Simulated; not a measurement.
# LuFe2O4, r2SCAN: a self-consistent calculation at fixed positions

Program: an electronic-structure code (development build), plane waves with its own PAW datasets. The cell is strained, with displaced atoms. It was generated, and needn't be a real material.

## Input

Lengths are in Å, energies in eV and positions fractional. Keys for the starting density, mixing and convergence are left out.

```yaml
crystal:
  lattice:
    - [3.374229, 0.019163, -0.022177]
    - [-1.670519, 2.987306, 0.019442]
    - [-0.065378, -1.974297, 8.403764]
  atoms:
    - { symbol: Lu, position: [0.953843, 0.948461, 0.97286] }
    - { symbol: Fe, position: [0.178416, 0.425559, 0.622754] }
    - { symbol: Fe, position: [0.769673, 0.54739, 0.357279] }
    - { symbol: O, position: [0.163704, 0.257142, 0.371731] }
    - { symbol: O, position: [0.825716, 0.811588, 0.608542] }
    - { symbol: O, position: [0.231241, 0.565506, 0.867015] }
    - { symbol: O, position: [0.722735, 0.387012, 0.132188] }
kpoints:
  mp_grid: { grid: [6, 6, 2], shift: [0.0, 0.5, 0.0] }
magnetization:
  spin_polarized: false
scf:
  occupations: { method: fermi_dirac, width: 0.0383 }
  lower_state_search: "off"
hamiltonian:
  pseudopotentials: { kind: paw }
  xc: r2scan
basis:
  ecutwfc: 500
```

## Result

- Free energy: -25990.9500 eV per cell, -3712.9929 eV per atom (its zero depends on the PAW datasets)
- Energy extrapolated to zero smearing: -25990.9273 eV per cell
- Valence electrons: 81
- k-points at the start of the run: 36
- Spin: not polarised

Electrons near each atom are the smooth valence density's integral over a sphere (radii in Å: Lu 1.40, Fe 1.40, O 0.95). The spheres may overlap, only waves up to 11 Å⁻¹ are summed, and the values aren't ionic charges.

| Atom | Electrons |
|---|---|
| Lu 1 | 23.09 |
| Fe 2 | 16.03 |
| Fe 3 | 16.16 |
| O 4 | 5.69 |
| O 5 | 5.70 |
| O 6 | 5.82 |
| O 7 | 5.71 |

Long-wave Fourier components of the smooth valence density, as the integral over the cell of the density times exp(-iG·r), in electrons:

| h k l | d, Å | Re | Im |
|---|---|---|---|
| 0 0 1 | 8.409 | 2.15 | 2.16 |
| 0 0 2 | 4.204 | 16.3 | 6.40 |
| 0 1 -1 | 2.974 | 27.8 | 1.30 |
| 1 0 0 | 2.931 | 26.6 | 5.98 |
| 0 1 0 | 2.919 | -10.7 | 2.18 |
| 1 -1 0 | 2.911 | 22.5 | 1.72 |
| 1 0 -1 | 2.882 | -7.83 | -1.07 |
| 1 -1 1 | 2.841 | -13.5 | -1.42 |
| 0 0 3 | 2.803 | 29.7 | 12.3 |
| 0 1 -2 | 2.701 | 23.5 | 2.74 |
| 1 -1 -1 | 2.669 | 25.0 | -4.44 |
| 1 0 1 | 2.667 | 23.3 | 9.74 |
| 0 1 1 | 2.583 | 18.2 | 9.98 |
| 1 0 -2 | 2.559 | 20.2 | -0.58 |

This state isn't known to be the ground state. Spin polarisation was switched off, and a magnetic state may lie much lower.
